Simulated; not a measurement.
# TiS2Li, a composed functional: a self-consistent calculation at fixed positions

Program: an electronic-structure code (development build), plane waves with its own PAW datasets. The cell is strained, with displaced atoms. It was generated, and needn't be a real material.

## Input

Lengths are in Å, energies in eV and positions fractional. Keys for the starting density, mixing and convergence are left out.

```yaml
crystal:
  lattice:
    - [1.774556, 3.026677, -0.003817]
    - [-1.766104, 3.021797, -0.001624]
    - [-0.003923, -0.00562, 6.285017]
  atoms:
    - { symbol: Ti, position: [0.013198, 0.960209, 0.995187], spin: 1.0 }
    - { symbol: S, position: [0.288931, 0.380475, 0.225322] }
    - { symbol: S, position: [0.609106, 0.689171, 0.764328] }
    - { symbol: Li, position: [0.010766, 0.982773, 0.507829] }
kpoints:
  mp_grid: { grid: [6, 6, 3], shift: [0, 0, 0] }
magnetization:
  spin_polarized: true
scf:
  occupations: { method: methfessel_paxton, width: 0.0414 }
hamiltonian:
  pseudopotentials: { kind: paw }
  xc:
    exchange: hjs_pbesol
    correlation: pbesol
    exx: { coeff: 0.178, omega: 0.155 }
basis:
  ecutwfc: 420
```

## Result

- Free energy: -4465.9350 eV per cell, -1116.4838 eV per atom (its zero depends on the PAW datasets)
- Energy extrapolated to zero smearing: -4465.9350 eV per cell
- Valence electrons: 27
- k-points at the start of the run: 56
- Spin: collinear
- Total spin moment of the cell: about 1.0 μB

Electrons near each atom are the smooth valence density's integral over a sphere (radii in Å: Ti 1.40, S 1.32, Li 1.40). The spheres may overlap, only waves up to 11 Å⁻¹ are summed, and the values aren't ionic charges. The spin moments are the program's own, from other spheres that don't overlap.

| Atom | Electrons | Spin moment, μB |
|---|---|---|
| Ti 1 | 11.00 | 0.70 |
| S 2 | 5.46 | -0.01 |
| S 3 | 5.47 | -0.01 |
| Li 4 | 2.70 | 0.00 |

Long-wave Fourier components of the smooth valence density, as its integral over the cell times exp(-iG·r), in electrons:

| h k l | d, Å | Re | Im |
|---|---|---|---|
| 0 0 1 | 6.285 | 9.09 | 0.48 |
| 0 0 2 | 3.143 | 3.69 | -0.11 |
| 1 0 0 | 3.059 | 6.40 | -1.72 |
| 0 1 0 | 3.052 | 5.94 | 2.76 |
| 1 1 0 | 3.024 | 6.94 | 1.07 |
| 1 0 -1 | 2.753 | 8.27 | 0.26 |
| 1 0 1 | 2.749 | 1.19 | -1.60 |
| 0 1 1 | 2.745 | 0.81 | 2.56 |
| 0 1 -1 | 2.745 | 8.07 | 0.35 |
| 1 1 -1 | 2.727 | 0.65 | 0.47 |
| 1 1 1 | 2.723 | 8.58 | 1.85 |
| 1 0 -2 | 2.194 | 8.51 | -0.25 |
| 1 0 2 | 2.190 | 7.45 | -0.16 |
| 0 1 2 | 2.189 | 7.35 | 1.55 |

This state isn't known to be the ground state.
